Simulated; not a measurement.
# Te8La6, BLYP: a self-consistent calculation at fixed positions

Program: an electronic-structure code (development build), plane waves with its own PAW datasets. The cell is a known structure type with other elements put in, then strained and with its atoms displaced. It was generated, and needn't be a real material.

## Input

Lengths are in Å, energies in eV and positions fractional. Keys for the starting density, mixing and convergence are left out.

```yaml
crystal:
  lattice:
    - [-4.741474, 4.721109, 4.704452]
    - [4.68456, -4.738401, 4.664831]
    - [4.590263, 4.587191, -4.721745]
  atoms:
    - { symbol: Te, position: [0.158691, 0.153901, 0.132852] }
    - { symbol: Te, position: [0.813505, 0.487644, 0.00173] }
    - { symbol: Te, position: [0.500247, 0.036883, 0.329165] }
    - { symbol: Te, position: [0.00018, 0.841856, 0.489681] }
    - { symbol: Te, position: [0.295995, 0.471433, 0.99539] }
    - { symbol: Te, position: [0.713134, 0.699588, 0.720778] }
    - { symbol: Te, position: [0.034776, 0.343201, 0.503013] }
    - { symbol: Te, position: [0.470724, 0.957473, 0.804639] }
    - { symbol: La, position: [0.269382, 0.650555, 0.406616] }
    - { symbol: La, position: [0.380059, 0.240578, 0.622995] }
    - { symbol: La, position: [0.721663, 0.86985, 0.143041] }
    - { symbol: La, position: [0.160342, 0.762938, 0.882222] }
    - { symbol: La, position: [0.625353, 0.386174, 0.256665] }
    - { symbol: La, position: [0.879949, 0.100791, 0.735208] }
kpoints:
  mp_grid: { grid: [3, 3, 3], shift: [0.5, 0.0, 0.5] }
magnetization:
  spin_polarized: false
scf:
  occupations: { method: fermi_dirac, width: 0.0574 }
  lower_state_search: "off"
hamiltonian:
  pseudopotentials: { kind: paw }
  xc: blyp
basis:
  ecutwfc: 420
```

## Result

- Free energy: -93607.3989 eV per cell, -6686.2428 eV per atom (its zero depends on the PAW datasets)
- Energy extrapolated to zero smearing: -93607.3445 eV per cell
- Valence electrons: 194
- k-points at the start of the run: 14
- Spin: not polarised

Electrons near each atom are the smooth valence density's integral over a sphere (radii in Å: Te 1.40, La 1.40). The spheres may overlap, only waves up to 11 Å⁻¹ are summed, and the values aren't ionic charges.

| Atom | Electrons |
|---|---|
| Te 1 | 14.35 |
| Te 2 | 14.32 |
| Te 3 | 14.43 |
| Te 4 | 14.40 |
| Te 5 | 14.37 |
| Te 6 | 14.35 |
| Te 7 | 14.34 |
| Te 8 | 14.48 |
| La 9 | 8.36 |
| La 10 | 8.30 |
| La 11 | 8.30 |
| La 12 | 8.35 |
| La 13 | 8.28 |
| La 14 | 8.35 |

Long-wave Fourier components of the smooth valence density, as its integral over the cell times exp(-iG·r), in electrons:

| h k l | d, Å | Re | Im |
|---|---|---|---|
| 1 -1 0 | 6.677 | 2.49 | -1.45 |
| 1 0 -1 | 6.631 | -3.03 | -0.81 |
| 0 1 -1 | 6.615 | 2.72 | -1.81 |
| 1 0 0 | 6.589 | 1.78 | -5.55 |
| 0 1 0 | 6.550 | 5.43 | 1.25 |
| 0 0 1 | 6.463 | 2.19 | 4.20 |
| 1 1 -1 | 4.684 | -4.99 | -7.05 |
| 1 -1 1 | 4.652 | 0.47 | 1.82 |
| 1 -1 -1 | 4.635 | 9.05 | -0.99 |
| 2 -1 -1 | 3.849 | 23.5 | -10.9 |
| 2 0 -1 | 3.846 | -23.9 | 5.16 |
| 2 -1 0 | 3.845 | 35.7 | 8.47 |
| 1 -2 1 | 3.840 | 13.9 | 8.34 |
| 0 2 -1 | 3.824 | 27.7 | 3.71 |

This state isn't known to be the ground state.
